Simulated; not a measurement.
# Cs2Ge2, a composed functional: a self-consistent calculation at fixed positions

Program: an electronic-structure code (development build), plane waves with its own PAW datasets. The cell is a known structure type with other elements put in, then strained and with its atoms displaced. It was generated, and needn't be a real material.

## Input

Lengths are in Å, energies in eV and positions fractional. Keys for the starting density, mixing and convergence are left out.

```yaml
crystal:
  lattice:
    - [5.217118, 0.047793, 0.006718]
    - [2.552098, -6.17808, -0.033848]
    - [-0.005825, -0.027309, -4.635495]
  atoms:
    - { symbol: Cs, position: [0.154918, 0.72687, 0.779747] }
    - { symbol: Cs, position: [0.825222, 0.267008, 0.305621] }
    - { symbol: Ge, position: [0.480743, 0.116575, 0.735011] }
    - { symbol: Ge, position: [0.598144, 0.819663, 0.193988] }
kpoints:
  mp_grid: { grid: [2, 2, 2], shift: [0, 0, 0] }
magnetization:
  spin_polarized: false
scf:
  occupations: { method: methfessel_paxton, width: 0.032 }
hamiltonian:
  pseudopotentials: { kind: paw }
  xc:
    exchange: pbe
    correlation: pbe
    exx: { coeff: 0.447, omega: 0.311 }
basis:
  ecutwfc: 420
```

## Result

The hybrid ran on the mesh above. Its free energy and density were then corrected to a 4×3×4 mesh, by adding the change that a PBE run showed between the two meshes.

- Free energy: -19950.3808 eV per cell, -4987.5952 eV per atom (its zero depends on the PAW datasets)
- Valence electrons: 46
- k-points at the start of the run: 8
- Spin: not polarised

Electrons near each atom are the smooth valence density's integral over a sphere (radii in Å: Cs 1.40, Ge 1.40). The spheres may overlap, only waves up to 11 Å⁻¹ are summed, and the values aren't ionic charges.

| Atom | Electrons |
|---|---|
| Cs 1 | 6.73 |
| Cs 2 | 6.73 |
| Ge 3 | 12.63 |
| Ge 4 | 12.63 |

Long-wave Fourier components of the smooth valence density, as its integral over the cell times exp(-iG·r), in electrons:

| h k l | d, Å | Re | Im |
|---|---|---|---|
| 0 1 0 | 6.201 | 13.2 | 2.98 |
| 1 0 0 | 4.840 | -15.9 | 5.86 |
| 1 1 0 | 4.777 | -11.3 | 1.67 |
| 0 0 1 | 4.635 | 2.11 | 0.91 |
| 0 1 1 | 3.734 | 9.09 | 9.80 |
| 0 1 -1 | 3.692 | -7.35 | 2.76 |
| 1 0 -1 | 3.359 | -15.0 | 2.35 |
| 1 0 1 | 3.336 | 10.7 | -1.36 |
| 1 1 1 | 3.331 | -17.8 | -1.38 |
| 1 1 -1 | 3.323 | 12.2 | -1.00 |
| 1 -1 0 | 3.269 | -11.2 | 2.04 |
| 1 2 0 | 3.212 | -6.19 | -0.69 |
| 0 2 0 | 3.100 | -11.5 | -2.49 |
| 1 -1 -1 | 2.685 | -15.3 | 10.7 |

This state isn't known to be the ground state.
